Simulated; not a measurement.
# Rh4Si4, PBEsol: a self-consistent calculation at fixed positions

Program: an electronic-structure code (development build), plane waves with its own PAW datasets. The cell is strained, with displaced atoms. It was generated, and needn't be a real material.

## Input

Lengths are in Å, energies in eV and positions fractional. Keys for the starting density, mixing and convergence are left out.

```yaml
crystal:
  lattice:
    - [4.562291, -0.039364, -0.028505]
    - [-0.039192, 4.614502, -0.040116]
    - [2.125479, -0.062325, 5.010973]
  atoms:
    - { symbol: Rh, position: [0.208508, 0.866749, 0.093497] }
    - { symbol: Rh, position: [0.31026, 0.364484, 0.3928] }
    - { symbol: Rh, position: [0.80038, 0.155304, 0.898489] }
    - { symbol: Rh, position: [0.70034, 0.637697, 0.607761] }
    - { symbol: Si, position: [0.193635, 0.867194, 0.618624] }
    - { symbol: Si, position: [0.315095, 0.364896, 0.891463] }
    - { symbol: Si, position: [0.805665, 0.141126, 0.388864] }
    - { symbol: Si, position: [0.707167, 0.625344, 0.094132] }
kpoints:
  mp_grid: { grid: [4, 4, 4], shift: [0.5, 0.5, 0.0] }
magnetization:
  spin_polarized: false
scf:
  occupations: { method: cold, width: 0.0101 }
  lower_state_search: "off"
hamiltonian:
  pseudopotentials: { kind: paw }
  xc: pbesol
basis:
  ecutwfc: 420
```

## Result

- Free energy: -27847.1965 eV per cell, -3480.8996 eV per atom (its zero depends on the PAW datasets)
- Energy extrapolated to zero smearing: -27847.1965 eV per cell
- Valence electrons: 84
- k-points at the start of the run: 32
- Spin: not polarised

Electrons near each atom are the smooth valence density's integral over a sphere (radii in Å: Rh 1.40, Si 1.40). The spheres may overlap, only waves up to 11 Å⁻¹ are summed, and the values aren't ionic charges.

| Atom | Electrons |
|---|---|
| Rh 1 | 16.64 |
| Rh 2 | 16.66 |
| Rh 3 | 16.73 |
| Rh 4 | 16.68 |
| Si 5 | 3.76 |
| Si 6 | 3.92 |
| Si 7 | 3.75 |
| Si 8 | 3.87 |

Long-wave Fourier components of the smooth valence density, as its integral over the cell times exp(-iG·r), in electrons:

| h k l | d, Å | Re | Im |
|---|---|---|---|
| 0 0 1 | 5.024 | 1.34 | 0.90 |
| 0 1 0 | 4.614 | -1.24 | -1.24 |
| 1 0 0 | 4.211 | -1.39 | 0.19 |
| 1 0 1 | 4.094 | -14.3 | 0.26 |
| 0 1 -1 | 3.428 | 21.7 | -0.19 |
| 0 1 1 | 3.369 | 20.2 | -0.90 |
| 1 -1 0 | 3.124 | 8.89 | -1.35 |
| 1 -1 1 | 3.098 | -28.5 | -1.14 |
| 1 1 0 | 3.096 | 10.7 | -1.58 |
| 1 1 1 | 3.028 | 29.0 | -1.67 |
| 1 0 -1 | 2.748 | 29.8 | -1.24 |
| 1 0 2 | 2.652 | 0.64 | -0.88 |
| 0 0 2 | 2.512 | 10.4 | 0.33 |
| 1 1 -1 | 2.365 | 12.9 | -1.92 |

This state isn't known to be the ground state.
